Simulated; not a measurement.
# Ge4Mn4Yb2, PBE +U: a self-consistent calculation at fixed positions

Program: an electronic-structure code (development build), plane waves with its own PAW datasets. The cell matches entry 1521173 of the Crystallography Open Database, at 0.967 times its volume per atom.

## Input

Lengths are in Å, energies in eV and positions fractional. Keys for the starting density, mixing and convergence are left out.

```yaml
crystal:
  lattice:
    - [-1.9991241, 1.9991241, 5.40958078]
    - [1.9991241, -1.9991241, 5.40958078]
    - [3.99824821, 3.99824821, -10.81916155]
  atoms:
    - { symbol: Ge, position: [0.3863, 0.3863, 0.0] }
    - { symbol: Ge, position: [0.3863, 0.3863, 0.5] }
    - { symbol: Ge, position: [0.6137, 0.6137, 0.0] }
    - { symbol: Ge, position: [0.6137, 0.6137, 0.5] }
    - { symbol: Mn, position: [0.75, 0.25, 0.25] }
    - { symbol: Mn, position: [0.75, 0.25, 0.75] }
    - { symbol: Mn, position: [0.25, 0.75, 0.25] }
    - { symbol: Mn, position: [0.25, 0.75, 0.75] }
    - { symbol: Yb, position: [0.0, 0.0, 0.0] }
    - { symbol: Yb, position: [0.0, 0.0, 0.5] }
kpoints:
  mp_grid: { grid: [5, 5, 3], shift: [0.5, 0.5, 0.0] }
magnetization:
  spin_polarized: true
scf:
  occupations: { method: fermi_dirac }
hamiltonian:
  pseudopotentials: { kind: paw }
  xc: pbe
  hubbard:
    projectors: all-electron-ortho-atomic
    sites:
      - { species: Mn, l: d, u_eff: 2.53 }
      - { species: Yb, l: f, u_eff: 7.42 }
basis:
  ecutwfc: 420
```

## Result

- Free energy: -60361.9684 eV per cell, -6036.1968 eV per atom (its zero depends on the PAW datasets)
- Energy extrapolated to zero smearing: -60361.9067 eV per cell
- Valence electrons: 164
- k-points at the start of the run: 38 (the crystal's symmetry wasn't imposed)
- Spin: collinear
- Total spin moment of the cell: about 0.0 μB

Electrons near each atom are the smooth valence density's integral over a sphere (radii in Å: Ge 1.40, Mn 1.40, Yb 1.40). The spheres may overlap, only waves up to 11 Å⁻¹ are summed, and the values aren't ionic charges. The spin moments are the program's own, from other spheres that don't overlap.

| Atom | Electrons | Spin moment, μB |
|---|---|---|
| Ge 1 | 13.40 | 0.00 |
| Ge 2 | 13.40 | 0.00 |
| Ge 3 | 13.40 | 0.00 |
| Ge 4 | 13.40 | 0.00 |
| Mn 5 | 14.50 | -3.65 |
| Mn 6 | 14.50 | -3.65 |
| Mn 7 | 14.50 | 3.65 |
| Mn 8 | 14.50 | 3.65 |
| Yb 9 | 22.25 | 0.00 |
| Yb 10 | 22.25 | 0.00 |

Long-wave Fourier components of the smooth valence density, as its integral over the cell times exp(-iG·r), in electrons:

| h k l | d, Å | Re | Im |
|---|---|---|---|
| 1 1 -2 | 5.410 | -3.89 | 0.00 |
| 0 1 0 | 3.750 | 4.21 | 0.00 |
| 1 0 0 | 3.750 | 4.21 | 0.00 |
| 0 1 -2 | 3.750 | 4.21 | 0.00 |
| 1 0 -2 | 3.750 | 4.21 | 0.00 |
| 0 0 2 | 2.827 | 29.4 | 0.00 |
| 1 -1 0 | 2.827 | 29.4 | 0.00 |
| 2 2 -4 | 2.705 | 34.4 | 0.00 |
| 1 2 -2 | 2.678 | 50.5 | 0.00 |
| 2 1 -2 | 2.678 | 50.5 | 0.00 |
| 1 2 -4 | 2.678 | 50.5 | 0.00 |
| 2 1 -4 | 2.678 | 50.5 | 0.00 |
| 1 1 0 | 2.506 | 70.8 | 0.00 |
| 1 1 -4 | 2.506 | 70.8 | 0.00 |

This state isn't known to be the ground state.
